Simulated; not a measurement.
# Eu2Si2K2S8, PBE: a self-consistent calculation at fixed positions

Program: an electronic-structure code (development build), plane waves with its own PAW datasets. The cell is a slab in vacuum. It was generated, and needn't be a real material.

## Input

Lengths are in Å, energies in eV and positions fractional. Keys for the starting density, mixing and convergence are left out.

```yaml
crystal:
  lattice:
    - [6.599891, 0.0, 0.0]
    - [0.138174, 8.619648, 0.0]
    - [0.0, 0.0, 16.128566]
  atoms:
    - { symbol: Eu, position: [0.216133, 0.35324, 0.259964] }
    - { symbol: Eu, position: [0.688675, 0.542871, 0.060013] }
    - { symbol: Si, position: [0.135191, 0.291298, 0.049045] }
    - { symbol: Si, position: [0.676372, 0.532664, 0.238134] }
    - { symbol: K, position: [0.1838, 0.809427, 0.23315] }
    - { symbol: K, position: [0.697619, 0.051187, 0.048771] }
    - { symbol: S, position: [0.93368, 0.528501, 0.331736] }
    - { symbol: S, position: [0.452327, 0.068811, 0.337682] }
    - { symbol: S, position: [0.441438, 0.533992, 0.327282] }
    - { symbol: S, position: [0.949875, 0.071189, 0.321682] }
    - { symbol: S, position: [0.14386, 0.121591, 0.110782] }
    - { symbol: S, position: [0.660426, 0.735091, 0.179087] }
    - { symbol: S, position: [0.657632, 0.339514, 0.173024] }
    - { symbol: S, position: [0.141184, 0.483294, 0.108912] }
kpoints:
  mp_grid: { grid: [3, 2, 1], shift: [0.5, 0.0, 0.0] }
magnetization:
  spin_polarized: false
scf:
  occupations: { method: fermi_dirac }
  lower_state_search: "off"
hamiltonian:
  pseudopotentials: { kind: paw }
  xc: pbe
basis:
  ecutwfc: 420
```

## Result

- Free energy: -29088.9671 eV per cell, -2077.7834 eV per atom (its zero depends on the PAW datasets)
- Energy extrapolated to zero smearing: -29088.0453 eV per cell
- Valence electrons: 108
- k-points at the start of the run: 4
- Spin: not polarised

Electrons near each atom are the smooth valence density's integral over a sphere (radii in Å: Eu 1.40, Si 1.40, K 1.40, S 1.32). The spheres may overlap, only waves up to 11 Å⁻¹ are summed, and the values aren't ionic charges.

| Atom | Electrons |
|---|---|
| Eu 1 | 14.81 |
| Eu 2 | 14.92 |
| Si 3 | 4.53 |
| Si 4 | 4.50 |
| K 5 | 7.83 |
| K 6 | 7.79 |
| S 7 | 5.28 |
| S 8 | 4.88 |
| S 9 | 5.49 |
| S 10 | 4.90 |
| S 11 | 5.70 |
| S 12 | 5.57 |
| S 13 | 5.60 |
| S 14 | 5.62 |

Long-wave Fourier components of the smooth valence density, as the integral over the cell of the density times exp(-iG·r), in electrons:

| h k l | d, Å | Re | Im |
|---|---|---|---|
| 0 0 1 | 16.129 | 30.0 | -77.5 |
| 0 1 0 | 8.620 | -23.5 | -12.2 |
| 0 0 2 | 8.064 | -22.1 | -18.4 |
| 0 1 1 | 7.602 | -17.2 | 15.1 |
| 0 1 -1 | 7.602 | -0.76 | -19.4 |
| 1 0 0 | 6.599 | -0.05 | 0.55 |
| 1 0 1 | 6.108 | -11.2 | 12.8 |
| 1 0 -1 | 6.108 | 6.48 | 16.4 |
| 0 1 2 | 5.889 | 6.71 | 9.79 |
| 0 1 -2 | 5.889 | 4.42 | -5.77 |
| 0 0 3 | 5.376 | 16.2 | -2.88 |
| 1 1 0 | 5.281 | -8.12 | -8.70 |
| 1 -1 0 | 5.200 | 15.0 | 1.48 |
| 1 0 2 | 5.107 | 6.11 | 25.3 |

This state isn't known to be the ground state. Spin polarisation was switched off, and a magnetic state may lie much lower.
